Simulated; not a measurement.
# CrFe, a composed functional: a self-consistent calculation at fixed positions

Program: an electronic-structure code (development build), plane waves with its own PAW datasets. The cell is a known structure type with other elements put in, at an estimated volume. It was generated, and needn't be a real material.

## Input

Lengths are in Å, energies in eV and positions fractional. Keys for the starting density, mixing and convergence are left out.

```yaml
crystal:
  lattice:
    - [2.866857, 0.0, 0.0]
    - [0.0, 2.866857, 0.0]
    - [0.0, 0.0, 2.866857]
  atoms:
    - { symbol: Cr, position: [0.5, 0.5, 0.5], spin: 3.0 }
    - { symbol: Fe, position: [0.0, 0.0, 0.0], spin: 4.0 }
kpoints:
  mp_grid: { grid: [6, 6, 6], shift: [0, 0, 0] }
magnetization:
  spin_polarized: true
scf:
  occupations: { method: cold, width: 0.2985 }
hamiltonian:
  pseudopotentials: { kind: paw }
  xc:
    exchange: pbe
    correlation: pbe
    exx: { coeff: 0.221, omega: 0.168 }
basis:
  ecutwfc: 420
```

## Result

- Free energy: -7854.8556 eV per cell, -3927.4278 eV per atom (its zero depends on the PAW datasets)
- Energy extrapolated to zero smearing: -7854.8600 eV per cell
- Valence electrons: 30
- k-points at the start of the run: 20
- Spin: collinear
- Total spin moment of the cell: about 2.0 μB

Electrons near each atom are the smooth valence density's integral over a sphere (radii in Å: Cr 1.40, Fe 1.40). The spheres may overlap, only waves up to 11 Å⁻¹ are summed, and the values aren't ionic charges. The spin moments are the program's own, from other spheres that don't overlap.

| Atom | Electrons | Spin moment, μB |
|---|---|---|
| Cr 1 | 13.82 | -1.09 |
| Fe 2 | 15.96 | 3.30 |

Long-wave Fourier components of the smooth valence density, as the integral over the cell of the density times exp(-iG·r), in electrons:

| h k l | d, Å | Re | Im |
|---|---|---|---|
| 0 0 1 | 2.867 | 1.96 | 0.00 |
| 0 1 0 | 2.867 | 1.96 | 0.00 |
| 1 0 0 | 2.867 | 1.96 | 0.00 |
| 0 1 1 | 2.027 | 15.0 | 0.00 |
| 0 1 -1 | 2.027 | 15.0 | 0.00 |
| 1 0 1 | 2.027 | 15.0 | 0.00 |
| 1 0 -1 | 2.027 | 15.0 | 0.00 |
| 1 1 0 | 2.027 | 15.0 | 0.00 |
| 1 -1 0 | 2.027 | 15.0 | 0.00 |
| 1 1 1 | 1.655 | 1.61 | 0.00 |
| 1 1 -1 | 1.655 | 1.61 | 0.00 |
| 1 -1 1 | 1.655 | 1.61 | 0.00 |
| 1 -1 -1 | 1.655 | 1.61 | 0.00 |
| 0 0 2 | 1.433 | 9.68 | 0.00 |

This state isn't known to be the ground state.
